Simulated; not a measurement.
# S6P2Tl2, r2SCAN with spin-orbit coupling: a self-consistent calculation at fixed positions

Program: an electronic-structure code (development build), plane waves with its own PAW datasets. The cell is strained, with displaced atoms. It was generated, and needn't be a real material.

## Input

Lengths are in Å, energies in eV and positions fractional. Keys for the starting density, mixing and convergence are left out.

```yaml
crystal:
  lattice:
    - [-0.018468, 6.868126, 0.064287]
    - [3.949569, -3.402627, 4.497676]
    - [3.926248, 3.381372, -4.493408]
  atoms:
    - { symbol: S, position: [0.50884, 0.30882, 0.299111] }
    - { symbol: S, position: [0.509783, 0.696215, 0.691814] }
    - { symbol: P, position: [0.339799, 0.338216, 0.654258] }
    - { symbol: P, position: [0.666058, 0.659911, 0.338069] }
    - { symbol: Tl, position: [0.004344, 0.727744, 0.731365] }
    - { symbol: Tl, position: [0.991781, 0.264379, 0.267068] }
    - { symbol: S, position: [0.45642, 0.21157, 0.779468] }
    - { symbol: S, position: [0.97098, 0.213467, 0.77802] }
    - { symbol: S, position: [0.52713, 0.78048, 0.229581] }
    - { symbol: S, position: [0.027001, 0.783998, 0.220348] }
kpoints:
  mp_grid: { grid: [3, 3, 3], shift: [0.0, 0.0, 0.5] }
magnetization:
  noncollinear: true
  spin_orbit: true
scf:
  occupations: { method: methfessel_paxton, width: 0.1001 }
hamiltonian:
  pseudopotentials: { kind: paw_fr }
  xc: r2scan
basis:
  ecutwfc: 500
```

## Result

- Free energy: -29806.0250 eV per cell, -2980.6025 eV per atom (its zero depends on the PAW datasets)
- Energy extrapolated to zero smearing: -29806.0250 eV per cell
- Valence electrons: 72
- k-points at the start of the run: 14
- Spin: spinor wavefunctions, with every site's spin moment under 0.01 μB

Electrons near each atom are the smooth valence density's integral over a sphere (radii in Å: S 1.32, P 1.39, Tl 1.40). The spheres may overlap, only waves up to 11 Å⁻¹ are summed, and the values aren't ionic charges.

| Atom | Electrons |
|---|---|
| S 1 | 5.55 |
| S 2 | 5.52 |
| P 3 | 5.49 |
| P 4 | 5.62 |
| Tl 5 | 11.12 |
| Tl 6 | 11.13 |
| S 7 | 5.43 |
| S 8 | 5.38 |
| S 9 | 5.42 |
| S 10 | 5.43 |

Long-wave Fourier components of the smooth valence density, as the integral over the cell of the density times exp(-iG·r), in electrons:

| h k l | d, Å | Re | Im |
|---|---|---|---|
| 0 1 0 | 5.946 | -5.51 | 0.05 |
| 0 0 1 | 5.939 | -6.36 | -0.22 |
| 1 0 0 | 5.521 | 8.12 | 0.46 |
| 1 -1 1 | 5.423 | 7.92 | -0.08 |
| 1 -1 0 | 5.190 | 7.29 | -0.24 |
| 1 0 1 | 5.162 | 8.89 | -0.07 |
| 0 1 -1 | 4.527 | 9.07 | -0.39 |
| 0 1 1 | 3.938 | -2.57 | -0.35 |
| 1 0 -1 | 3.434 | -2.23 | -0.33 |
| 2 -1 1 | 3.434 | 12.8 | -0.85 |
| 1 1 0 | 3.429 | -1.15 | -0.37 |
| 1 -2 1 | 3.389 | -2.31 | 0.06 |
| 1 -1 2 | 3.379 | -1.36 | -0.06 |
| 1 -1 -1 | 3.212 | -11.8 | -0.30 |

This state isn't known to be the ground state.
